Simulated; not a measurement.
# Au2Ti2Te2S10, PBE: a self-consistent calculation at fixed positions

Program: an electronic-structure code (development build), plane waves with its own PAW datasets. The cell is a known structure type with other elements put in, then strained and with its atoms displaced. It was generated, and needn't be a real material.

## Input

Lengths are in Å, energies in eV and positions fractional. Keys for the starting density, mixing and convergence are left out.

```yaml
crystal:
  lattice:
    - [6.287218, -0.033408, 0.079084]
    - [-0.276602, 7.019949, 0.029462]
    - [-1.085548, -2.509903, 8.542574]
  atoms:
    - { symbol: Au, position: [0.295533, 0.317899, 0.55118] }
    - { symbol: Au, position: [0.729138, 0.681158, 0.442354] }
    - { symbol: Ti, position: [0.473525, 0.279253, 0.999509] }
    - { symbol: Ti, position: [0.501407, 0.70794, 0.985464] }
    - { symbol: Te, position: [0.735654, 0.097828, 0.264428] }
    - { symbol: Te, position: [0.272542, 0.880546, 0.720606] }
    - { symbol: S, position: [0.426093, 0.055323, 0.173589] }
    - { symbol: S, position: [0.589006, 0.945588, 0.817132] }
    - { symbol: S, position: [0.329321, 0.565436, 0.127099] }
    - { symbol: S, position: [0.668237, 0.460964, 0.878328] }
    - { symbol: S, position: [0.837531, 0.327377, 0.188939] }
    - { symbol: S, position: [0.133092, 0.67501, 0.823177] }
    - { symbol: S, position: [0.134486, 0.147524, 0.810398] }
    - { symbol: S, position: [0.81082, 0.823023, 0.158036] }
    - { symbol: S, position: [0.74478, 0.18484, 0.510461] }
    - { symbol: S, position: [0.22081, 0.799955, 0.488295] }
  symmetry: { detect: false, time_reversal: true }
kpoints:
  mp_grid: { grid: [3, 3, 2], shift: [0.0, 0.5, 0.5] }
magnetization:
  spin_polarized: true
scf:
  occupations: { method: fermi_dirac, width: 0.0447 }
  lower_state_search: "off"
hamiltonian:
  pseudopotentials: { kind: paw }
  xc: pbe
basis:
  ecutwfc: 420
```

## Result

- Free energy: -54269.2549 eV per cell, -3391.8284 eV per atom (its zero depends on the PAW datasets)
- Energy extrapolated to zero smearing: -54269.2236 eV per cell
- Valence electrons: 154
- k-points at the start of the run: 9
- Spin: collinear
- Total spin moment of the cell: about -0.7 μB

Electrons near each atom are the smooth valence density's integral over a sphere (radii in Å: Au 1.40, Ti 1.40, Te 1.40, S 1.32). The spheres may overlap, only waves up to 11 Å⁻¹ are summed, and the values aren't ionic charges. The spin moments are the program's own, from other spheres that don't overlap.

| Atom | Electrons | Spin moment, μB |
|---|---|---|
| Au 1 | 17.54 | -0.01 |
| Au 2 | 17.55 | -0.01 |
| Ti 3 | 11.04 | -0.31 |
| Ti 4 | 11.51 | -0.12 |
| Te 5 | 15.61 | 0.00 |
| Te 6 | 15.43 | 0.00 |
| S 7 | 5.83 | 0.00 |
| S 8 | 5.69 | 0.00 |
| S 9 | 5.44 | 0.00 |
| S 10 | 5.49 | 0.00 |
| S 11 | 5.69 | 0.00 |
| S 12 | 5.54 | 0.00 |
| S 13 | 5.58 | 0.01 |
| S 14 | 5.81 | 0.00 |
| S 15 | 5.42 | 0.00 |
| S 16 | 5.65 | -0.01 |

Long-wave Fourier components of the smooth valence density, as its integral over the cell times exp(-iG·r), in electrons:

| h k l | d, Å | Re | Im |
|---|---|---|---|
| 0 0 1 | 8.567 | -4.56 | 0.46 |
| 0 1 0 | 6.743 | 6.68 | 2.73 |
| 1 0 0 | 6.233 | -32.4 | 0.83 |
| 0 1 -1 | 6.200 | 8.39 | 0.69 |
| 1 0 -1 | 5.368 | -55.2 | 0.60 |
| 1 0 1 | 4.766 | 22.2 | 0.12 |
| 1 -1 0 | 4.763 | 6.62 | -0.75 |
| 0 1 1 | 4.702 | -6.89 | 0.35 |
| 1 1 -1 | 4.439 | -0.69 | -3.90 |
| 1 1 0 | 4.411 | -2.95 | 3.14 |
| 1 -1 1 | 4.354 | 1.55 | 3.05 |
| 0 0 2 | 4.284 | 11.9 | -0.28 |
| 0 1 -2 | 4.178 | -17.9 | 2.28 |
| 1 -1 -1 | 3.995 | -26.2 | 3.34 |

This state isn't known to be the ground state.
